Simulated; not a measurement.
# Lu2Au4, PBE with spin-orbit coupling: a self-consistent calculation at fixed positions

Program: an electronic-structure code (development build), plane waves with its own PAW datasets. The cell is a known structure type with other elements put in, at an estimated volume, with no exact symmetry. It was generated, and needn't be a real material.

## Input

Lengths are in Å, energies in eV and positions fractional. Keys for the starting density, mixing and convergence are left out.

```yaml
crystal:
  lattice:
    - [-0.04215858, 3.81733023, 3.88409418]
    - [3.85719992, -0.04148384, 3.88341944]
    - [3.85157844, 3.81103402, -0.03586136]
  atoms:
    - { symbol: Lu, position: [0.012966, 0.982114, 0.989882] }
    - { symbol: Lu, position: [0.26229, 0.244453, 0.248763] }
    - { symbol: Au, position: [0.612159, 0.637964, 0.642829] }
    - { symbol: Au, position: [0.118068, 0.625787, 0.622585] }
    - { symbol: Au, position: [0.634334, 0.616728, 0.131815] }
    - { symbol: Au, position: [0.633457, 0.120218, 0.618203] }
kpoints:
  mp_grid: { grid: [4, 4, 4], shift: [0.5, 0.5, 0.0] }
magnetization:
  noncollinear: true
  spin_orbit: true
scf:
  occupations: { method: fermi_dirac }
hamiltonian:
  pseudopotentials: { kind: paw_fr }
  xc: pbe
basis:
  ecutwfc: 420
```

## Result

- Free energy: -82249.2449 eV per cell, -13708.2075 eV per atom (its zero depends on the PAW datasets)
- Energy extrapolated to zero smearing: -82249.1647 eV per cell
- Valence electrons: 126
- k-points at the start of the run: 32
- Spin: spinor wavefunctions, with every site's spin moment under 0.01 μB

Electrons near each atom are the smooth valence density's integral over a sphere (radii in Å: Lu 1.40, Au 1.40). The spheres may overlap, only waves up to 11 Å⁻¹ are summed, and the values aren't ionic charges.

| Atom | Electrons |
|---|---|
| Lu 1 | 22.82 |
| Lu 2 | 22.80 |
| Au 3 | 18.06 |
| Au 4 | 18.03 |
| Au 5 | 18.03 |
| Au 6 | 18.03 |

Long-wave Fourier components of the smooth valence density, as its integral over the cell times exp(-iG·r), in electrons:

| h k l | d, Å | Re | Im |
|---|---|---|---|
| 1 0 0 | 4.488 | -1.64 | -0.04 |
| 0 1 0 | 4.487 | 0.48 | 3.81 |
| 0 0 1 | 4.478 | -0.53 | 2.19 |
| 1 1 1 | 4.423 | 1.23 | -0.37 |
| 1 1 0 | 3.901 | -0.30 | 1.43 |
| 0 1 1 | 3.875 | -4.00 | 2.82 |
| 1 0 1 | 3.835 | 0.08 | 0.92 |
| 1 0 -1 | 2.763 | 32.0 | -2.82 |
| 0 1 -1 | 2.747 | 32.3 | 0.47 |
| 1 -1 0 | 2.743 | 31.7 | -4.01 |
| 1 2 1 | 2.736 | 32.1 | 5.42 |
| 2 1 1 | 2.722 | 32.0 | -3.82 |
| 1 1 2 | 2.709 | 32.1 | 6.84 |
| 1 1 -1 | 2.357 | 25.8 | -28.5 |

This state isn't known to be the ground state.
